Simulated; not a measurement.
# Ti4C2S2, PBE: a self-consistent calculation at fixed positions

Program: an electronic-structure code (development build), plane waves with its own PAW datasets. The cell is strained, with displaced atoms. It was generated, and needn't be a real material.

## Input

Lengths are in Å, energies in eV and positions fractional. Keys for the starting density, mixing and convergence are left out.

```yaml
crystal:
  lattice:
    - [1.666549, 2.867766, 0.076984]
    - [-1.673602, 2.871838, -0.022165]
    - [0.345941, 0.110427, 11.19787]
  atoms:
    - { symbol: Ti, position: [0.295097, 0.383012, 0.098804] }
    - { symbol: Ti, position: [0.656866, 0.669437, 0.611847] }
    - { symbol: Ti, position: [0.348368, 0.294713, 0.415567] }
    - { symbol: Ti, position: [0.674052, 0.731222, 0.890942] }
    - { symbol: C, position: [0.018453, 0.976434, 0.991933] }
    - { symbol: C, position: [0.977901, 0.008174, 0.484704] }
    - { symbol: S, position: [0.691999, 0.635491, 0.243974] }
    - { symbol: S, position: [0.326431, 0.35204, 0.741264] }
kpoints:
  mp_grid: { grid: [6, 6, 2], shift: [0.0, 0.0, 0.0] }
magnetization:
  spin_polarized: false
scf:
  occupations: { method: fermi_dirac, width: 0.015 }
  lower_state_search: "off"
hamiltonian:
  pseudopotentials: { kind: paw }
  xc: pbe
basis:
  ecutwfc: 420
```

## Result

- Free energy: -12313.1385 eV per cell, -1539.1423 eV per atom (its zero depends on the PAW datasets)
- Energy extrapolated to zero smearing: -12313.1379 eV per cell
- Valence electrons: 68
- k-points at the start of the run: 40
- Spin: not polarised

Electrons near each atom are the smooth valence density's integral over a sphere (radii in Å: Ti 1.40, C 1.06, S 1.32). The spheres may overlap, only waves up to 11 Å⁻¹ are summed, and the values aren't ionic charges.

| Atom | Electrons |
|---|---|
| Ti 1 | 11.12 |
| Ti 2 | 11.18 |
| Ti 3 | 11.32 |
| Ti 4 | 11.18 |
| C 5 | 3.80 |
| C 6 | 3.87 |
| S 7 | 5.51 |
| S 8 | 5.68 |

Long-wave Fourier components of the smooth valence density, as its integral over the cell times exp(-iG·r), in electrons:

| h k l | d, Å | Re | Im |
|---|---|---|---|
| 0 0 1 | 11.181 | -0.52 | 2.02 |
| 0 0 2 | 5.590 | 9.45 | -0.70 |
| 0 0 3 | 3.727 | -1.61 | -2.10 |
| 0 1 0 | 2.888 | -9.92 | 1.81 |
| 1 0 0 | 2.880 | -10.5 | -0.17 |
| 1 1 0 | 2.869 | -14.1 | 1.94 |
| 1 0 1 | 2.831 | -7.59 | -2.30 |
| 0 1 -1 | 2.825 | 10.1 | 2.01 |
| 0 0 4 | 2.795 | -12.9 | 4.37 |
| 1 1 1 | 2.792 | 7.82 | -0.03 |
| 0 1 1 | 2.768 | -11.2 | 4.54 |
| 1 1 -1 | 2.766 | -9.26 | 3.53 |
| 1 0 -1 | 2.748 | 12.2 | 1.13 |
| 1 0 2 | 2.627 | 0.36 | -2.82 |

This state isn't known to be the ground state.
